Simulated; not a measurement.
# YbIn5Co, r2SCAN +U: a self-consistent calculation at fixed positions

Program: an electronic-structure code (development build), plane waves with its own PAW datasets. The cell is strained, with displaced atoms. It was generated, and needn't be a real material.

## Input

Lengths are in Å, energies in eV and positions fractional. Keys for the starting density, mixing and convergence are left out.

```yaml
crystal:
  lattice:
    - [4.568131, 0.002135, 0.005634]
    - [0.002135, 4.595466, 0.01327]
    - [0.009186, 0.021636, 7.474682]
  atoms:
    - { symbol: Yb, position: [0.992868, 0.001078, 0.982191] }
    - { symbol: In, position: [0.498364, 0.525677, 0.014356] }
    - { symbol: In, position: [0.502105, 0.991816, 0.315124] }
    - { symbol: In, position: [0.009981, 0.507989, 0.299456] }
    - { symbol: In, position: [0.499818, 0.995414, 0.707161] }
    - { symbol: In, position: [0.00556, 0.496027, 0.688537] }
    - { symbol: Co, position: [0.005703, 0.008718, 0.508694] }
kpoints:
  mp_grid: { grid: [4, 4, 3], shift: [0.5, 0.0, 0.0] }
magnetization:
  spin_polarized: false
scf:
  occupations: { method: gaussian, width: 0.0582 }
hamiltonian:
  pseudopotentials: { kind: paw }
  xc: r2scan
  hubbard:
    projectors: atomic
    sites:
      - { species: Co, l: d, u_eff: 6.81 }
      - { species: Yb, l: f, u_eff: 5.78 }
basis:
  ecutwfc: 500
```

## Result

- Free energy: -46993.7401 eV per cell, -6713.3914 eV per atom (its zero depends on the PAW datasets)
- Energy extrapolated to zero smearing: -46993.7371 eV per cell
- Valence electrons: 106
- k-points at the start of the run: 24
- Spin: not polarised

Electrons near each atom are the smooth valence density's integral over a sphere (radii in Å: Yb 1.40, In 1.40, Co 1.39). The spheres may overlap, only waves up to 11 Å⁻¹ are summed, and the values aren't ionic charges.

| Atom | Electrons |
|---|---|
| Yb 1 | 22.17 |
| In 2 | 11.52 |
| In 3 | 11.48 |
| In 4 | 11.47 |
| In 5 | 11.53 |
| In 6 | 11.51 |
| Co 7 | 16.77 |

Eigenvalues of the Hubbard occupation matrices (for one spin):

- Yb 1 4f: 0.99 0.99 0.99 0.99 0.99 1.00 1.00
- Co 7 3d: 0.83 0.83 0.84 0.91 0.94

Long-wave Fourier components of the smooth valence density, as its integral over the cell times exp(-iG·r), in electrons:

| h k l | d, Å | Re | Im |
|---|---|---|---|
| 0 0 1 | 7.475 | 1.86 | 2.57 |
| 0 1 0 | 4.595 | 25.1 | 1.71 |
| 1 0 0 | 4.568 | 24.9 | -0.60 |
| 0 1 1 | 3.925 | -3.49 | 6.24 |
| 0 1 -1 | 3.905 | -5.52 | -2.56 |
| 1 0 1 | 3.902 | -5.18 | 4.58 |
| 1 0 -1 | 3.894 | -4.76 | -1.55 |
| 0 0 2 | 3.737 | 13.4 | 1.90 |
| 1 1 0 | 3.241 | 6.13 | -1.31 |
| 1 -1 0 | 3.238 | 6.12 | 3.84 |
| 1 1 1 | 2.980 | 21.7 | 2.20 |
| 1 -1 -1 | 2.974 | 21.1 | -0.27 |
| 1 -1 1 | 2.969 | 20.9 | 3.14 |
| 1 1 -1 | 2.967 | 20.5 | -1.11 |

This state isn't known to be the ground state.
